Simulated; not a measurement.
# Se8Rh3, a composed functional: a self-consistent calculation at fixed positions

Program: an electronic-structure code (development build), plane waves with its own PAW datasets. The cell is strained, with displaced atoms. It was generated, and needn't be a real material.

## Input

Lengths are in Å, energies in eV and positions fractional. Keys for the starting density, mixing and convergence are left out.

```yaml
crystal:
  lattice:
    - [4.157777, 2.398205, 3.354857]
    - [-4.137508, 2.379419, 3.343013]
    - [-0.006134, -4.768552, 3.342359]
  atoms:
    - { symbol: Se, position: [0.895384, 0.054085, 0.621645] }
    - { symbol: Se, position: [0.668377, 0.871772, 0.151636] }
    - { symbol: Se, position: [0.12709, 0.630626, 0.894671] }
    - { symbol: Se, position: [0.16291, 0.91431, 0.404025] }
    - { symbol: Se, position: [0.386816, 0.088949, 0.882684] }
    - { symbol: Se, position: [0.88532, 0.343236, 0.105641] }
    - { symbol: Rh, position: [0.456309, 0.467389, 0.002444] }
    - { symbol: Rh, position: [0.983687, 0.49769, 0.479823] }
    - { symbol: Rh, position: [0.494374, 0.045527, 0.49635] }
    - { symbol: Se, position: [0.384536, 0.429207, 0.404272] }
    - { symbol: Se, position: [0.648932, 0.612955, 0.604024] }
kpoints:
  mp_grid: { grid: [3, 3, 3], shift: [0.0, 0.5, 0.0] }
magnetization:
  spin_polarized: false
scf:
  occupations: { method: fermi_dirac }
  lower_state_search: "off"
hamiltonian:
  pseudopotentials: { kind: paw }
  xc: { exchange: r2scan, correlation: pbe }
basis:
  ecutwfc: 500
```

## Result

- Free energy: -63065.4642 eV per cell, -5733.2240 eV per atom (its zero depends on the PAW datasets)
- Energy extrapolated to zero smearing: -63065.4067 eV per cell
- Valence electrons: 179
- k-points at the start of the run: 14
- Spin: not polarised

Electrons near each atom are the smooth valence density's integral over a sphere (radii in Å: Se 1.40, Rh 1.40). The spheres may overlap, only waves up to 11 Å⁻¹ are summed, and the values aren't ionic charges.

| Atom | Electrons |
|---|---|
| Se 1 | 15.29 |
| Se 2 | 15.00 |
| Se 3 | 15.19 |
| Se 4 | 15.58 |
| Se 5 | 15.21 |
| Se 6 | 15.03 |
| Rh 7 | 16.54 |
| Rh 8 | 16.56 |
| Rh 9 | 16.82 |
| Se 10 | 15.53 |
| Se 11 | 15.50 |

Long-wave Fourier components of the smooth valence density, as its integral over the cell times exp(-iG·r), in electrons:

| h k l | d, Å | Re | Im |
|---|---|---|---|
| 1 0 0 | 5.856 | -11.8 | -2.17 |
| 0 1 0 | 5.827 | -8.72 | -0.51 |
| 0 0 1 | 5.823 | -18.3 | -2.16 |
| 1 -1 0 | 4.148 | -5.91 | -2.72 |
| 1 0 -1 | 4.144 | -10.6 | -3.63 |
| 0 1 -1 | 4.128 | -10.4 | -7.20 |
| 1 0 1 | 4.114 | -4.51 | -1.53 |
| 1 1 0 | 4.113 | -9.29 | 6.14 |
| 0 1 1 | 4.110 | -14.0 | -0.45 |
| 1 -1 -1 | 3.381 | -15.3 | 6.77 |
| 1 -1 1 | 3.375 | 1.42 | 9.03 |
| 1 1 -1 | 3.373 | 3.73 | 5.44 |
| 1 1 1 | 3.347 | -2.71 | 7.65 |
| 2 0 0 | 2.928 | 22.8 | 11.0 |

This state isn't known to be the ground state.
